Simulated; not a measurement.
# Ce2Cu2Si6, PBE: a self-consistent calculation at fixed positions

Program: an electronic-structure code (development build), plane waves with its own PAW datasets. The cell is a known structure type with other elements put in, at an estimated volume. It was generated, and needn't be a real material.

## Input

Lengths are in Å, energies in eV and positions fractional. Keys for the starting density, mixing and convergence are left out.

```yaml
crystal:
  lattice:
    - [5.99627592, 0.0, 0.0]
    - [-2.99813796, 5.19293176, 0.0]
    - [0.0, 0.0, 5.57916986]
  atoms:
    - { symbol: Ce, position: [0.3333, 0.6667, 0.75], spin: 1.0 }
    - { symbol: Ce, position: [0.6666, 0.3333, 0.25], spin: 1.0 }
    - { symbol: Cu, position: [0.0, 0.0, 0.0], spin: 1.0 }
    - { symbol: Cu, position: [0.0, 0.0, 0.5], spin: 1.0 }
    - { symbol: Si, position: [0.19308, 0.3862, 0.25], spin: 0.0 }
    - { symbol: Si, position: [0.80688, 0.19308, 0.75], spin: 0.0 }
    - { symbol: Si, position: [0.6138, 0.80688, 0.25], spin: 0.0 }
    - { symbol: Si, position: [0.80692, 0.6138, 0.75], spin: 0.0 }
    - { symbol: Si, position: [0.19312, 0.80692, 0.25], spin: 0.0 }
    - { symbol: Si, position: [0.3862, 0.19312, 0.75], spin: 0.0 }
kpoints:
  mp_grid: { grid: [4, 4, 3], shift: [0.0, 0.0, 0.0] }
magnetization:
  spin_polarized: true
scf:
  occupations: { method: tetrahedron }
hamiltonian:
  pseudopotentials: { kind: paw }
  xc: pbe
basis:
  ecutwfc: 420
```

## Result

- Free energy: -30218.6887 eV per cell, -3021.8689 eV per atom (its zero depends on the PAW datasets)
- Valence electrons: 86
- k-points at the start of the run: 20
- Spin: collinear
- Total spin moment of the cell: about 0.7 μB

Electrons near each atom are the smooth valence density's integral over a sphere (radii in Å: Ce 1.40, Cu 1.40, Si 1.40). The spheres may overlap, only waves up to 11 Å⁻¹ are summed, and the values aren't ionic charges. The spin moments are the program's own, from other spheres that don't overlap.

| Atom | Electrons | Spin moment, μB |
|---|---|---|
| Ce 1 | 9.48 | 0.28 |
| Ce 2 | 9.48 | 0.20 |
| Cu 3 | 18.88 | 0.01 |
| Cu 4 | 18.88 | 0.01 |
| Si 5 | 3.42 | 0.01 |
| Si 6 | 3.42 | 0.01 |
| Si 7 | 3.42 | 0.01 |
| Si 8 | 3.42 | 0.01 |
| Si 9 | 3.42 | 0.01 |
| Si 10 | 3.42 | 0.01 |

Long-wave Fourier components of the smooth valence density, as its integral over the cell times exp(-iG·r), in electrons:

| h k l | d, Å | Re | Im |
|---|---|---|---|
| 0 1 0 | 5.193 | 25.6 | 0.00 |
| 1 0 0 | 5.193 | 25.6 | 0.00 |
| 1 -1 0 | 5.193 | 25.6 | 0.00 |
| 0 1 1 | 3.801 | -6.65 | 0.00 |
| 0 1 -1 | 3.801 | 6.65 | 0.00 |
| 1 0 1 | 3.801 | 6.64 | 0.00 |
| 1 0 -1 | 3.801 | -6.64 | 0.00 |
| 1 -1 1 | 3.801 | -6.64 | 0.00 |
| 1 -1 -1 | 3.801 | 6.64 | 0.00 |
| 1 1 0 | 2.998 | 36.5 | 0.00 |
| 1 -2 0 | 2.998 | 36.5 | 0.00 |
| 2 -1 0 | 2.998 | 36.5 | 0.01 |
| 0 0 2 | 2.790 | 15.2 | 0.00 |
| 0 2 0 | 2.596 | 22.1 | 0.00 |

This state isn't known to be the ground state. An open f shell has many self-consistent states, and a run often ends in a higher one.
